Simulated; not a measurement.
# ReTbSr2Pb6, PBE +U: a self-consistent calculation at fixed positions

Program: an electronic-structure code (development build), plane waves with its own PAW datasets. The cell is a known structure type with other elements put in, at an estimated volume. It was generated, and needn't be a real material.

## Input

Lengths are in Å, energies in eV and positions fractional. Keys for the starting density, mixing and convergence are left out.

```yaml
crystal:
  lattice:
    - [0.0, 5.08158376, 5.08158376]
    - [5.08158376, 0.0, 5.08158376]
    - [5.08158376, 5.08158376, 0.0]
  atoms:
    - { symbol: Re, position: [0.0, 0.0, 0.0], spin: 2.0 }
    - { symbol: Tb, position: [0.5, 0.5, 0.5], spin: -6.0 }
    - { symbol: Sr, position: [0.25, 0.25, 0.25] }
    - { symbol: Sr, position: [0.75, 0.75, 0.75] }
    - { symbol: Pb, position: [0.75, 0.25, 0.25] }
    - { symbol: Pb, position: [0.25, 0.75, 0.25] }
    - { symbol: Pb, position: [0.25, 0.75, 0.75] }
    - { symbol: Pb, position: [0.75, 0.25, 0.75] }
    - { symbol: Pb, position: [0.25, 0.25, 0.75] }
    - { symbol: Pb, position: [0.75, 0.75, 0.25] }
kpoints:
  mp_grid: { grid: [3, 3, 3], shift: [0.0, 0.0, 0.0] }
magnetization:
  spin_polarized: true
scf:
  occupations: { method: fermi_dirac }
hamiltonian:
  pseudopotentials: { kind: paw }
  xc: pbe
  hubbard:
    projectors: all-electron-ortho-atomic
    sites:
      - { species: Re, l: d, u: 4.72, j: 0.91 }
      - { species: Tb, l: f, u: 3.85, j: 0.99 }
basis:
  ecutwfc: 420
```

## Result

- Free energy: -99327.2179 eV per cell, -9932.7218 eV per atom (its zero depends on the PAW datasets)
- Energy extrapolated to zero smearing: -99327.1321 eV per cell
- Valence electrons: 138
- k-points at the start of the run: 14 (the crystal's symmetry wasn't imposed)
- Spin: collinear
- Total spin moment of the cell: about -3.4 μB

Electrons near each atom are the smooth valence density's integral over a sphere (radii in Å: Re 1.40, Tb 1.40, Sr 1.40, Pb 1.40). The spheres may overlap, only waves up to 11 Å⁻¹ are summed, and the values aren't ionic charges. The spin moments are the program's own, from other spheres that don't overlap.

| Atom | Electrons | Spin moment, μB |
|---|---|---|
| Re 1 | 14.22 | 1.45 |
| Tb 2 | 17.85 | -5.86 |
| Sr 3 | 8.04 | 0.06 |
| Sr 4 | 8.04 | 0.06 |
| Pb 5 | 12.36 | 0.01 |
| Pb 6 | 12.36 | 0.01 |
| Pb 7 | 12.36 | 0.01 |
| Pb 8 | 12.36 | 0.01 |
| Pb 9 | 12.36 | 0.01 |
| Pb 10 | 12.36 | 0.01 |

Long-wave Fourier components of the smooth valence density, as its integral over the cell times exp(-iG·r), in electrons:

| h k l | d, Å | Re | Im |
|---|---|---|---|
| 0 0 1 | 5.868 | -3.68 | 0.00 |
| 0 1 0 | 5.868 | -3.68 | 0.00 |
| 1 0 0 | 5.868 | -3.68 | 0.00 |
| 1 1 1 | 5.868 | -3.68 | 0.00 |
| 0 1 1 | 5.082 | 35.3 | 0.00 |
| 1 0 1 | 5.082 | 35.3 | 0.00 |
| 1 1 0 | 5.082 | 35.3 | 0.00 |
| 0 1 -1 | 3.593 | 16.4 | 0.00 |
| 1 0 -1 | 3.593 | 16.4 | 0.00 |
| 1 1 2 | 3.593 | 16.4 | 0.00 |
| 1 2 1 | 3.593 | 16.4 | 0.00 |
| 1 -1 0 | 3.593 | 16.4 | 0.00 |
| 2 1 1 | 3.593 | 16.4 | 0.00 |
| 0 1 2 | 3.064 | -3.19 | 0.00 |

This state isn't known to be the ground state. An open f shell has many self-consistent states, and a run often ends in a higher one.
